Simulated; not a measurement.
# Pr2Hg2, PBE +U: a self-consistent calculation at fixed positions

Program: an electronic-structure code (development build), plane waves with its own PAW datasets. The cell matches entry 1523854 of the Crystallography Open Database, at 0.967 times its volume per atom.

## Input

Lengths are in Å, energies in eV and positions fractional. Keys for the starting density, mixing and convergence are left out.

```yaml
crystal:
  lattice:
    - [3.75664271, 3.75664271, 0.0]
    - [3.75664271, -3.75664271, 0.0]
    - [0.0, 0.0, 3.75664271]
  atoms:
    - { symbol: Pr, position: [0.0, 0.5, 0.5], spin: 2.0 }
    - { symbol: Pr, position: [0.5, 0.0, 0.5], spin: 2.0 }
    - { symbol: Hg, position: [0.0, 0.0, 0.0] }
    - { symbol: Hg, position: [0.5, 0.5, 0.0] }
kpoints:
  mp_grid: { grid: [4, 4, 5], shift: [0.5, 0.5, 0.0] }
magnetization:
  spin_polarized: true
scf:
  occupations: { method: methfessel_paxton, width: 0.0463 }
  lower_state_search: "off"
hamiltonian:
  pseudopotentials: { kind: paw }
  xc: pbe
  hubbard:
    projectors: all-electron-ortho-atomic
    sites: [{ species: Pr, l: f, u_eff: 6.32 }]
basis:
  ecutwfc: 420
```

## Result

- Free energy: -41496.3903 eV per cell, -10374.0976 eV per atom (its zero depends on the PAW datasets)
- Energy extrapolated to zero smearing: -41496.3906 eV per cell
- Valence electrons: 66
- k-points at the start of the run: 9
- Spin: collinear
- Total spin moment of the cell: about 4.9 μB

Electrons near each atom are the smooth valence density's integral over a sphere (radii in Å: Pr 1.40, Hg 1.40). The spheres may overlap, only waves up to 11 Å⁻¹ are summed, and the values aren't ionic charges. The spin moments are the program's own, from other spheres that don't overlap.

| Atom | Electrons | Spin moment, μB |
|---|---|---|
| Pr 1 | 10.40 | 2.19 |
| Pr 2 | 10.40 | 2.19 |
| Hg 3 | 18.71 | 0.03 |
| Hg 4 | 18.71 | 0.03 |

Long-wave Fourier components of the smooth valence density, as its integral over the cell times exp(-iG·r), in electrons:

| h k l | d, Å | Re | Im |
|---|---|---|---|
| 1 1 0 | 3.757 | 14.8 | 0.00 |
| 0 0 1 | 3.757 | 14.8 | 0.00 |
| 1 -1 0 | 3.757 | 14.8 | 0.00 |
| 2 0 0 | 2.656 | 31.4 | 0.00 |
| 0 2 0 | 2.656 | 31.4 | 0.00 |
| 1 1 1 | 2.656 | 31.4 | 0.00 |
| 1 1 -1 | 2.656 | 31.4 | 0.00 |
| 1 -1 1 | 2.656 | 31.4 | 0.00 |
| 1 -1 -1 | 2.656 | 31.4 | 0.00 |
| 2 0 1 | 2.169 | 11.2 | 0.00 |
| 2 0 -1 | 2.169 | 11.2 | 0.00 |
| 0 2 1 | 2.169 | 11.2 | 0.00 |
| 0 2 -1 | 2.169 | 11.2 | 0.00 |
| 2 2 0 | 1.878 | 17.9 | 0.00 |

This state isn't known to be the ground state. An open f shell has many self-consistent states, and a run often ends in a higher one.
